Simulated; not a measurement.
# Ge2O6Li4, a composed functional: a self-consistent calculation at fixed positions

Program: an electronic-structure code (development build), plane waves with its own PAW datasets. The cell matches entry 8103600 of the Crystallography Open Database, at 1.009 times its volume per atom.

## Input

Lengths are in Å, energies in eV and positions fractional. Keys for the starting density, mixing and convergence are left out.

```yaml
crystal:
  lattice:
    - [4.83091941, 2.74841907, 0.0]
    - [4.83091941, -2.74841907, 0.0]
    - [0.0, 0.0, -4.85699454]
  atoms:
    - { symbol: Ge, position: [0.1782, 0.8218, 0.5] }
    - { symbol: Ge, position: [0.8218, 0.1782, 0.0] }
    - { symbol: O, position: [0.1315, 0.8685, 0.1297] }
    - { symbol: O, position: [0.8685, 0.1315, 0.6297] }
    - { symbol: Li, position: [0.5198, 0.8318, 0.9847] }
    - { symbol: Li, position: [0.4802, 0.1682, 0.4847] }
    - { symbol: Li, position: [0.1682, 0.4802, 0.9847] }
    - { symbol: Li, position: [0.8318, 0.5198, 0.4847] }
    - { symbol: O, position: [0.4695, 0.8349, 0.5914] }
    - { symbol: O, position: [0.5305, 0.1651, 0.0914] }
    - { symbol: O, position: [0.1651, 0.5305, 0.5914] }
    - { symbol: O, position: [0.8349, 0.4695, 0.0914] }
kpoints:
  mp_grid: { grid: [4, 4, 4], shift: [0.0, 0.0, 0.0] }
magnetization:
  spin_polarized: false
scf:
  occupations: { method: cold, width: 0.0892 }
  lower_state_search: "off"
hamiltonian:
  pseudopotentials: { kind: paw }
  xc:
    exchange: { pbe: { weight: 1.0, kappa: 1.168, mu: 0.2157 } }
    correlation: pbe
basis:
  ecutwfc: 420
```

## Result

- Free energy: -12831.4748 eV per cell, -1069.2896 eV per atom (its zero depends on the PAW datasets)
- Energy extrapolated to zero smearing: -12831.4748 eV per cell
- Valence electrons: 76
- k-points at the start of the run: 21
- Spin: not polarised

Electrons near each atom are the smooth valence density's integral over a sphere (radii in Å: Ge 1.40, O 0.95, Li 1.40). The spheres may overlap, only waves up to 11 Å⁻¹ are summed, and the values aren't ionic charges.

| Atom | Electrons |
|---|---|
| Ge 1 | 14.99 |
| Ge 2 | 14.99 |
| O 3 | 5.80 |
| O 4 | 5.80 |
| Li 5 | 3.55 |
| Li 6 | 3.55 |
| Li 7 | 3.55 |
| Li 8 | 3.55 |
| O 9 | 5.80 |
| O 10 | 5.80 |
| O 11 | 5.80 |
| O 12 | 5.80 |

Long-wave Fourier components of the smooth valence density, as its integral over the cell times exp(-iG·r), in electrons:

| h k l | d, Å | Re | Im |
|---|---|---|---|
| 1 1 0 | 4.831 | 21.0 | 0.00 |
| 0 1 0 | 4.778 | 9.82 | 0.00 |
| 1 0 0 | 4.778 | 9.82 | 0.00 |
| 0 1 1 | 3.406 | -0.75 | -19.0 |
| 0 1 -1 | 3.406 | 0.75 | -19.0 |
| 1 0 1 | 3.406 | 0.75 | 19.0 |
| 1 0 -1 | 3.406 | -0.75 | 19.0 |
| 1 2 0 | 2.779 | 24.6 | 0.00 |
| 2 1 0 | 2.779 | 24.6 | 0.00 |
| 1 -1 0 | 2.748 | -26.1 | 0.00 |
| 0 0 2 | 2.429 | 29.3 | -20.5 |
| 2 2 0 | 2.416 | 10.3 | 0.00 |
| 1 2 1 | 2.412 | 11.9 | -5.37 |
| 1 2 -1 | 2.412 | -11.9 | -5.37 |

This state isn't known to be the ground state.
